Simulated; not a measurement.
# Tl3Tb, r2SCAN: a self-consistent calculation at fixed positions

Program: an electronic-structure code (development build), plane waves with its own PAW datasets. The cell is a known structure type with other elements put in, at an estimated volume. It was generated, and needn't be a real material.

## Input

Lengths are in Å, energies in eV and positions fractional. Keys for the starting density, mixing and convergence are left out.

```yaml
crystal:
  lattice:
    - [4.67314134, 0.0, 0.0]
    - [0.0, 4.67314134, 0.0]
    - [0.0, 0.0, 4.67314134]
  atoms:
    - { symbol: Tl, position: [0.0, 0.5, 0.5] }
    - { symbol: Tl, position: [0.5, 0.0, 0.5] }
    - { symbol: Tl, position: [0.5, 0.5, 0.0] }
    - { symbol: Tb, position: [0.0, 0.0, 0.0] }
kpoints:
  mp_grid: { grid: [4, 4, 4], shift: [0.0, 0.0, 0.0] }
magnetization:
  spin_polarized: false
scf:
  occupations: { method: cold, width: 0.041 }
hamiltonian:
  pseudopotentials: { kind: paw }
  xc: r2scan
basis:
  ecutwfc: 500
```

## Result

- Free energy: -44328.3910 eV per cell, -11082.0978 eV per atom (its zero depends on the PAW datasets)
- Energy extrapolated to zero smearing: -44328.3900 eV per cell
- Valence electrons: 58
- k-points at the start of the run: 36 (the crystal's symmetry wasn't imposed)
- Spin: not polarised

Electrons near each atom are the smooth valence density's integral over a sphere (radii in Å: Tl 1.40, Tb 1.40). The spheres may overlap, only waves up to 11 Å⁻¹ are summed, and the values aren't ionic charges.

| Atom | Electrons |
|---|---|
| Tl 1 | 11.37 |
| Tl 2 | 11.37 |
| Tl 3 | 11.37 |
| Tb 4 | 16.78 |

Long-wave Fourier components of the smooth valence density, as its integral over the cell times exp(-iG·r), in electrons:

| h k l | d, Å | Re | Im |
|---|---|---|---|
| 0 0 1 | 4.673 | 5.18 | 0.00 |
| 0 1 0 | 4.673 | 5.18 | 0.00 |
| 1 0 0 | 4.673 | 5.18 | 0.00 |
| 0 1 1 | 3.304 | 4.68 | 0.00 |
| 0 1 -1 | 3.304 | 4.68 | 0.00 |
| 1 0 1 | 3.304 | 4.68 | 0.00 |
| 1 0 -1 | 3.304 | 4.68 | 0.00 |
| 1 1 0 | 3.304 | 4.68 | 0.00 |
| 1 -1 0 | 3.304 | 4.68 | 0.00 |
| 1 1 1 | 2.698 | 28.9 | 0.00 |
| 1 1 -1 | 2.698 | 28.9 | 0.00 |
| 1 -1 1 | 2.698 | 28.9 | 0.00 |
| 1 -1 -1 | 2.698 | 28.9 | 0.00 |
| 0 0 2 | 2.337 | 24.2 | 0.00 |

This state isn't known to be the ground state.
